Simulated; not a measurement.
# BaWO2, revPBE0: a self-consistent calculation at fixed positions

Program: an electronic-structure code (development build), plane waves with its own PAW datasets. The system is an isolated atom, molecule or cluster in a periodic box.

## Input

Lengths are in Å, energies in eV and positions fractional. Keys for the starting density, mixing and convergence are left out.

```yaml
crystal:
  lattice:
    - [11.045767, 0.0, 0.0]
    - [0.0, 11.045767, 0.0]
    - [0.0, 0.0, 11.045767]
  atoms:
    - { symbol: Ba, position: [0.5, 0.5, 0.5] }
    - { symbol: W, position: [0.32318052, 0.67681948, 0.67681948], spin: 1 }
    - { symbol: O, position: [0.32318052, 0.518389226, 0.67681948] }
    - { symbol: O, position: [0.32318052, 0.67681948, 0.518389226] }
kpoints:
  mp_grid: { grid: [1, 1, 1], shift: [0, 0, 0] }
magnetization:
  spin_polarized: true
scf:
  occupations: { method: fermi_dirac }
hamiltonian:
  pseudopotentials: { kind: paw }
  xc: revpbe0
basis:
  ecutwfc: 420
```

## Result

- Free energy: -17480.8487 eV per cell, -4370.2122 eV per atom (its zero depends on the PAW datasets)
- Energy extrapolated to zero smearing: -17480.8480 eV per cell
- Valence electrons: 36
- k-points at the start of the run: 1
- Spin: collinear
- Total spin moment of the cell: about 0.0 μB

Electrons near each atom are the smooth valence density's integral over a sphere (radii in Å: Ba 1.40, W 1.40, O 0.95). The spheres may overlap, only waves up to 11 Å⁻¹ are summed, and the values aren't ionic charges. The spin moments are the program's own, from other spheres that don't overlap.

| Atom | Electrons | Spin moment, μB |
|---|---|---|
| Ba 1 | 7.26 | -0.05 |
| W 2 | 13.16 | 0.21 |
| O 3 | 5.75 | 0.02 |
| O 4 | 5.75 | 0.02 |

Long-wave Fourier components of the smooth valence density, as its integral over the cell times exp(-iG·r), in electrons:

| h k l | d, Å | Re | Im |
|---|---|---|---|
| 0 0 1 | 11.046 | -23.3 | 17.9 |
| 0 1 0 | 11.046 | -23.3 | 17.9 |
| 1 0 0 | 11.046 | -19.8 | -22.5 |
| 0 1 1 | 7.811 | 4.42 | -21.2 |
| 0 1 -1 | 7.811 | 26.8 | 0.00 |
| 1 0 1 | 7.811 | 29.3 | 5.00 |
| 1 0 -1 | 7.811 | -1.11 | 20.1 |
| 1 1 0 | 7.811 | 29.3 | 5.00 |
| 1 -1 0 | 7.811 | -1.11 | 20.1 |
| 1 1 1 | 6.377 | -24.0 | 11.7 |
| 1 1 -1 | 6.377 | -15.3 | -16.0 |
| 1 -1 1 | 6.377 | -15.3 | -16.0 |
| 1 -1 -1 | 6.377 | 12.5 | -6.36 |
| 0 0 2 | 5.523 | 1.99 | -14.7 |

This state isn't known to be the ground state.
